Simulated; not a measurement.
# TlHgN3O6, r2SCAN: a self-consistent calculation at fixed positions

Program: an electronic-structure code (development build), plane waves with its own PAW datasets. The cell is strained, with displaced atoms. It was generated, and needn't be a real material.

## Input

Lengths are in Å, energies in eV and positions fractional. Keys for the starting density, mixing and convergence are left out.

```yaml
crystal:
  lattice:
    - [5.654293, 0.011496, 0.016887]
    - [0.011496, 5.556884, -0.030002]
    - [0.016887, -0.030002, 5.53114]
  atoms:
    - { symbol: Tl, position: [0.00077, 0.979501, 0.00906] }
    - { symbol: Hg, position: [0.478039, 0.506813, 0.521297] }
    - { symbol: "N", position: [0.025536, 0.494215, 0.474737] }
    - { symbol: "N", position: [0.507097, 0.030735, 0.505007] }
    - { symbol: "N", position: [0.490408, 0.487802, 0.0] }
    - { symbol: O, position: [0.005361, 0.253235, 0.500595] }
    - { symbol: O, position: [0.001285, 0.745249, 0.486867] }
    - { symbol: O, position: [0.49467, 0.017775, 0.253889] }
    - { symbol: O, position: [0.533176, 0.024614, 0.740293] }
    - { symbol: O, position: [0.239567, 0.512854, 0.050146] }
    - { symbol: O, position: [0.779854, 0.489577, 0.003891] }
kpoints:
  mp_grid: { grid: [3, 3, 3], shift: [0.5, 0.0, 0.5] }
magnetization:
  spin_polarized: false
scf:
  occupations: { method: cold, width: 0.0214 }
  lower_state_search: "off"
hamiltonian:
  pseudopotentials: { kind: paw }
  xc: r2scan
basis:
  ecutwfc: 500
```

## Result

- Free energy: -29825.7068 eV per cell, -2711.4279 eV per atom (its zero depends on the PAW datasets)
- Energy extrapolated to zero smearing: -29825.7063 eV per cell
- Valence electrons: 84
- k-points at the start of the run: 14
- Spin: not polarised

Electrons near each atom are the smooth valence density's integral over a sphere (radii in Å: Tl 1.40, Hg 1.40, N 1.02, O 0.95). The spheres may overlap, only waves up to 11 Å⁻¹ are summed, and the values aren't ionic charges.

| Atom | Electrons |
|---|---|
| Tl 1 | 11.07 |
| Hg 2 | 18.46 |
| N 3 | 5.15 |
| N 4 | 5.29 |
| N 5 | 4.65 |
| O 6 | 5.63 |
| O 7 | 5.56 |
| O 8 | 5.55 |
| O 9 | 5.68 |
| O 10 | 5.51 |
| O 11 | 5.36 |

Long-wave Fourier components of the smooth valence density, as its integral over the cell times exp(-iG·r), in electrons:

| h k l | d, Å | Re | Im |
|---|---|---|---|
| 1 0 0 | 5.654 | -9.40 | -2.50 |
| 0 1 0 | 5.557 | -11.7 | -0.62 |
| 0 0 1 | 5.531 | -11.3 | -1.13 |
| 1 1 0 | 3.971 | 9.66 | 6.59 |
| 1 0 1 | 3.966 | 9.12 | -1.01 |
| 1 -1 0 | 3.955 | 8.03 | 1.21 |
| 1 0 -1 | 3.942 | 14.1 | 6.29 |
| 0 1 -1 | 3.941 | 9.12 | 1.32 |
| 0 1 1 | 3.899 | 10.6 | 0.96 |
| 1 -1 1 | 3.235 | 2.49 | -1.69 |
| 1 1 -1 | 3.231 | 3.69 | -3.61 |
| 1 1 1 | 3.221 | 4.41 | 0.74 |
| 1 -1 -1 | 3.199 | 2.92 | -5.83 |
| 2 0 0 | 2.827 | 34.4 | 1.57 |

This state isn't known to be the ground state.
